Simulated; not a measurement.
# Nb2Rb2Br6, PBE: a self-consistent calculation at fixed positions

Program: an electronic-structure code (development build), plane waves with its own PAW datasets. The cell is a known structure type with other elements put in, then strained and with its atoms displaced. It was generated, and needn't be a real material.

## Input

Lengths are in Å, energies in eV and positions fractional. Keys for the starting density, mixing and convergence are left out.

```yaml
crystal:
  lattice:
    - [7.607703, 0.061459, 0.042415]
    - [-3.750626, 6.536252, -0.030676]
    - [0.035957, -0.009268, 6.338685]
  atoms:
    - { symbol: Nb, position: [0.981339, 0.978755, 0.994124] }
    - { symbol: Nb, position: [0.989537, 0.985937, 0.515859] }
    - { symbol: Rb, position: [0.305666, 0.643917, 0.755537] }
    - { symbol: Rb, position: [0.690687, 0.332208, 0.265783] }
    - { symbol: Br, position: [0.151231, 0.326606, 0.253363] }
    - { symbol: Br, position: [0.817702, 0.143602, 0.739269] }
    - { symbol: Br, position: [0.672616, 0.836379, 0.24554] }
    - { symbol: Br, position: [0.855605, 0.674238, 0.742637] }
    - { symbol: Br, position: [0.149355, 0.829306, 0.278755] }
    - { symbol: Br, position: [0.333354, 0.168327, 0.724894] }
kpoints:
  mp_grid: { grid: [3, 3, 3], shift: [0.5, 0.5, 0.5] }
magnetization:
  spin_polarized: false
scf:
  occupations: { method: fermi_dirac }
  lower_state_search: "off"
hamiltonian:
  pseudopotentials: { kind: paw }
  xc: pbe
basis:
  ecutwfc: 420
```

## Result

- Free energy: -32347.4590 eV per cell, -3234.7459 eV per atom (its zero depends on the PAW datasets)
- Energy extrapolated to zero smearing: -32347.2432 eV per cell
- Valence electrons: 86
- k-points at the start of the run: 14
- Spin: not polarised

Electrons near each atom are the smooth valence density's integral over a sphere (radii in Å: Nb 1.40, Rb 1.40, Br 1.40). The spheres may overlap, only waves up to 11 Å⁻¹ are summed, and the values aren't ionic charges.

| Atom | Electrons |
|---|---|
| Nb 1 | 11.30 |
| Nb 2 | 11.43 |
| Rb 3 | 7.43 |
| Rb 4 | 7.43 |
| Br 5 | 6.11 |
| Br 6 | 6.19 |
| Br 7 | 6.17 |
| Br 8 | 6.25 |
| Br 9 | 6.18 |
| Br 10 | 6.12 |

Long-wave Fourier components of the smooth valence density, as its integral over the cell times exp(-iG·r), in electrons:

| h k l | d, Å | Re | Im |
|---|---|---|---|
| 1 0 0 | 6.629 | 24.3 | 2.52 |
| 0 1 0 | 6.566 | 20.9 | 2.27 |
| 1 -1 0 | 6.536 | 19.7 | -0.11 |
| 0 0 1 | 6.338 | -2.99 | 1.57 |
| 1 0 1 | 4.600 | 3.38 | 1.47 |
| 1 -1 1 | 4.576 | -1.12 | 3.65 |
| 0 1 -1 | 4.567 | 1.92 | 0.11 |
| 1 0 -1 | 4.562 | -4.12 | 0.18 |
| 0 1 1 | 4.553 | -3.12 | 2.48 |
| 1 -1 -1 | 4.525 | 1.90 | 0.55 |
| 1 1 0 | 3.821 | 18.7 | 6.36 |
| 2 -1 0 | 3.803 | 18.9 | -0.42 |
| 1 -2 0 | 3.768 | 19.0 | -2.94 |
| 2 0 0 | 3.314 | -0.90 | 2.20 |

This state isn't known to be the ground state.
